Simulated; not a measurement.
# GaMn3C, PBEsol with spin-orbit coupling: a self-consistent calculation at fixed positions

Program: an electronic-structure code (development build), plane waves with its own PAW datasets. The cell is strained, with displaced atoms. It was generated, and needn't be a real material.

## Input

Lengths are in Å, energies in eV and positions fractional. Keys for the starting density, mixing and convergence are left out.

```yaml
crystal:
  lattice:
    - [3.858708, -0.078736, -0.027891]
    - [-0.078736, 3.885821, -0.125482]
    - [-0.027891, -0.125482, 3.885344]
  atoms:
    - { symbol: Ga, position: [0.003085, 0.002996, 0.992979] }
    - { symbol: Mn, position: [0.023372, 0.507811, 0.49698] }
    - { symbol: Mn, position: [0.486066, 0.993743, 0.503042] }
    - { symbol: Mn, position: [0.494731, 0.492256, 0.002568] }
    - { symbol: C, position: [0.502557, 0.504159, 0.510183] }
kpoints:
  mp_grid: { grid: [5, 5, 5], shift: [0.5, 0.0, 0.0] }
magnetization:
  noncollinear: true
  spin_orbit: true
scf:
  occupations: { method: fermi_dirac }
hamiltonian:
  pseudopotentials: { kind: paw_fr }
  xc: pbesol
basis:
  ecutwfc: 420
```

## Result

- Free energy: -15596.6981 eV per cell, -3119.3396 eV per atom (its zero depends on the PAW datasets)
- Energy extrapolated to zero smearing: -15596.5572 eV per cell
- Valence electrons: 62
- k-points at the start of the run: 63
- Spin: spinor wavefunctions, with every site's spin moment under 0.01 μB

Electrons near each atom are the smooth valence density's integral over a sphere (radii in Å: Ga 1.40, Mn 1.40, C 1.06). The spheres may overlap, only waves up to 11 Å⁻¹ are summed, and the values aren't ionic charges.

| Atom | Electrons |
|---|---|
| Ga 1 | 12.15 |
| Mn 2 | 15.14 |
| Mn 3 | 15.07 |
| Mn 4 | 15.07 |
| C 5 | 4.28 |

Long-wave Fourier components of the smooth valence density, as its integral over the cell times exp(-iG·r), in electrons:

| h k l | d, Å | Re | Im |
|---|---|---|---|
| 0 0 1 | 3.879 | -4.53 | 0.45 |
| 0 1 0 | 3.877 | -4.51 | 0.36 |
| 1 0 0 | 3.856 | -4.59 | -3.36 |
| 0 1 -1 | 2.836 | 0.95 | -2.41 |
| 1 -1 0 | 2.792 | 1.00 | 0.38 |
| 1 0 -1 | 2.757 | 1.00 | 1.78 |
| 1 0 1 | 2.712 | 0.96 | 1.81 |
| 1 1 0 | 2.679 | 1.13 | 1.05 |
| 0 1 1 | 2.657 | 0.89 | -0.79 |
| 1 -1 1 | 2.305 | 31.6 | -0.28 |
| 1 1 -1 | 2.265 | 30.8 | -0.42 |
| 1 -1 -1 | 2.230 | 30.7 | -0.87 |
| 1 1 1 | 2.149 | 29.6 | 0.17 |
| 0 0 2 | 1.939 | 29.4 | 0.21 |

A later search on this cell and these settings reached a state 97 meV per atom lower, so the state above isn't the ground state.
